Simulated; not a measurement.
# Ge4N4F2, Hartree-Fock: a self-consistent calculation at fixed positions

Program: an electronic-structure code (development build), plane waves with its own PAW datasets. The cell is a known structure type with other elements put in, then strained and with its atoms displaced. It was generated, and needn't be a real material.

## Input

Lengths are in Å, energies in eV and positions fractional. Keys for the starting density, mixing and convergence are left out.

```yaml
crystal:
  lattice:
    - [4.776081, 2.829185, -0.014272]
    - [4.866663, -2.976175, -0.142331]
    - [0.085801, -0.113855, -5.09181]
  atoms:
    - { symbol: Ge, position: [0.33511, 0.042336, 0.65194] }
    - { symbol: Ge, position: [0.693004, 0.976261, 0.131001] }
    - { symbol: Ge, position: [0.960841, 0.695039, 0.647946] }
    - { symbol: Ge, position: [0.034923, 0.300664, 0.144013] }
    - { symbol: "N", position: [0.339899, 0.057792, 0.28815] }
    - { symbol: "N", position: [0.639965, 0.969124, 0.796248] }
    - { symbol: "N", position: [0.968432, 0.651595, 0.293684] }
    - { symbol: "N", position: [0.061608, 0.329272, 0.770329] }
    - { symbol: F, position: [0.28066, 0.730217, 0.765935] }
    - { symbol: F, position: [0.720243, 0.263563, 0.262339] }
kpoints:
  mp_grid: { grid: [2, 2, 2], shift: [0, 0, 0] }
magnetization:
  spin_polarized: false
scf:
  occupations: { method: fermi_dirac }
hamiltonian:
  pseudopotentials: { kind: paw }
  xc: hf
basis:
  ecutwfc: 420
```

## Result

The hybrid ran on the mesh above. Its free energy and density were then corrected to a 4×4×4 mesh, by adding the change that a PBE run showed between the two meshes.

- Free energy: -20127.0072 eV per cell, -2012.7007 eV per atom (its zero depends on the PAW datasets)
- Valence electrons: 90
- k-points at the start of the run: 8
- Spin: not polarised

Electrons near each atom are the smooth valence density's integral over a sphere (radii in Å: Ge 1.40, N 1.02, F 0.96). The spheres may overlap, only waves up to 11 Å⁻¹ are summed, and the values aren't ionic charges.

| Atom | Electrons |
|---|---|
| Ge 1 | 14.31 |
| Ge 2 | 13.98 |
| Ge 3 | 13.50 |
| Ge 4 | 13.88 |
| N 5 | 5.25 |
| N 6 | 5.39 |
| N 7 | 5.05 |
| N 8 | 5.18 |
| F 9 | 6.82 |
| F 10 | 6.87 |

Long-wave Fourier components of the smooth valence density, as its integral over the cell times exp(-iG·r), in electrons:

| h k l | d, Å | Re | Im |
|---|---|---|---|
| 0 0 1 | 5.086 | 1.24 | 0.81 |
| 0 1 0 | 5.035 | 17.5 | -2.76 |
| 1 0 0 | 4.905 | 13.5 | 0.15 |
| 1 1 0 | 4.818 | -27.0 | 2.11 |
| 0 1 1 | 3.680 | -17.4 | -8.55 |
| 1 0 -1 | 3.567 | -17.9 | 11.2 |
| 1 1 1 | 3.555 | 1.52 | -3.36 |
| 1 0 1 | 3.495 | 18.0 | 6.87 |
| 0 1 -1 | 3.484 | 20.8 | -9.40 |
| 1 1 -1 | 3.443 | 1.62 | 2.61 |
| 1 -1 0 | 2.900 | -20.8 | 0.48 |
| 1 2 0 | 2.846 | -32.9 | 3.11 |
| 2 1 0 | 2.775 | -29.9 | 1.96 |
| 1 -1 -1 | 2.568 | -12.5 | 24.7 |

This state isn't known to be the ground state.
